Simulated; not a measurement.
# Ag3Bi3Se6, r2SCAN: a self-consistent calculation at fixed positions

Program: an electronic-structure code (development build), plane waves with its own PAW datasets. The cell is a known structure type with other elements put in, then strained and with its atoms displaced. It was generated, and needn't be a real material.

## Input

Lengths are in Å, energies in eV and positions fractional. Keys for the starting density, mixing and convergence are left out.

```yaml
crystal:
  lattice:
    - [1.958591, 3.528732, 0.04275]
    - [-2.149666, 3.63905, -0.062752]
    - [0.49407, -0.054079, 20.471203]
  atoms:
    - { symbol: Ag, position: [0.96016, 0.987629, 0.99922] }
    - { symbol: Ag, position: [0.345057, 0.299063, 0.667433] }
    - { symbol: Ag, position: [0.750419, 0.634566, 0.332163] }
    - { symbol: Bi, position: [0.03181, 0.008577, 0.501159] }
    - { symbol: Bi, position: [0.335121, 0.357763, 0.169178] }
    - { symbol: Bi, position: [0.656282, 0.664772, 0.83861] }
    - { symbol: Se, position: [0.980179, 0.004158, 0.257659] }
    - { symbol: Se, position: [0.976404, 0.016078, 0.749598] }
    - { symbol: Se, position: [0.350197, 0.30428, 0.920235] }
    - { symbol: Se, position: [0.677343, 0.637682, 0.071138] }
    - { symbol: Se, position: [0.312254, 0.342771, 0.402322] }
    - { symbol: Se, position: [0.617882, 0.686646, 0.595758] }
kpoints:
  mp_grid: { grid: [5, 5, 1], shift: [0.0, 0.5, 0.0] }
magnetization:
  spin_polarized: false
scf:
  occupations: { method: fermi_dirac }
  lower_state_search: "off"
hamiltonian:
  pseudopotentials: { kind: paw }
  xc: r2scan
basis:
  ecutwfc: 500
```

## Result

- Free energy: -92916.8207 eV per cell, -7743.0684 eV per atom (its zero depends on the PAW datasets)
- Energy extrapolated to zero smearing: -92916.8190 eV per cell
- Valence electrons: 198
- k-points at the start of the run: 13
- Spin: not polarised

Electrons near each atom are the smooth valence density's integral over a sphere (radii in Å: Ag 1.40, Bi 1.40, Se 1.40). The spheres may overlap, only waves up to 11 Å⁻¹ are summed, and the values aren't ionic charges.

| Atom | Electrons |
|---|---|
| Ag 1 | 17.94 |
| Ag 2 | 17.93 |
| Ag 3 | 18.04 |
| Bi 4 | 12.58 |
| Bi 5 | 12.59 |
| Bi 6 | 12.63 |
| Se 7 | 15.00 |
| Se 8 | 14.97 |
| Se 9 | 15.03 |
| Se 10 | 14.95 |
| Se 11 | 15.00 |
| Se 12 | 14.97 |

Long-wave Fourier components of the smooth valence density, as the integral over the cell of the density times exp(-iG·r), in electrons:

| h k l | d, Å | Re | Im |
|---|---|---|---|
| 0 0 1 | 20.452 | 1.79 | 0.44 |
| 0 0 2 | 10.226 | -2.02 | 3.09 |
| 0 0 3 | 6.817 | 27.6 | 2.80 |
| 0 0 4 | 5.113 | -2.30 | -2.89 |
| 0 0 5 | 4.090 | 2.48 | -1.88 |
| 0 1 0 | 3.643 | 0.07 | -4.29 |
| 0 1 -1 | 3.615 | -1.72 | -7.11 |
| 1 1 0 | 3.580 | -2.63 | 3.62 |
| 0 1 1 | 3.558 | 10.5 | 9.26 |
| 1 1 -1 | 3.528 | 8.29 | 3.86 |
| 1 1 1 | 3.524 | 8.24 | 7.29 |
| 0 1 -2 | 3.482 | -2.69 | 5.75 |
| 1 0 0 | 3.479 | 2.96 | 5.14 |
| 1 0 1 | 3.453 | 10.1 | -2.71 |

This state isn't known to be the ground state.
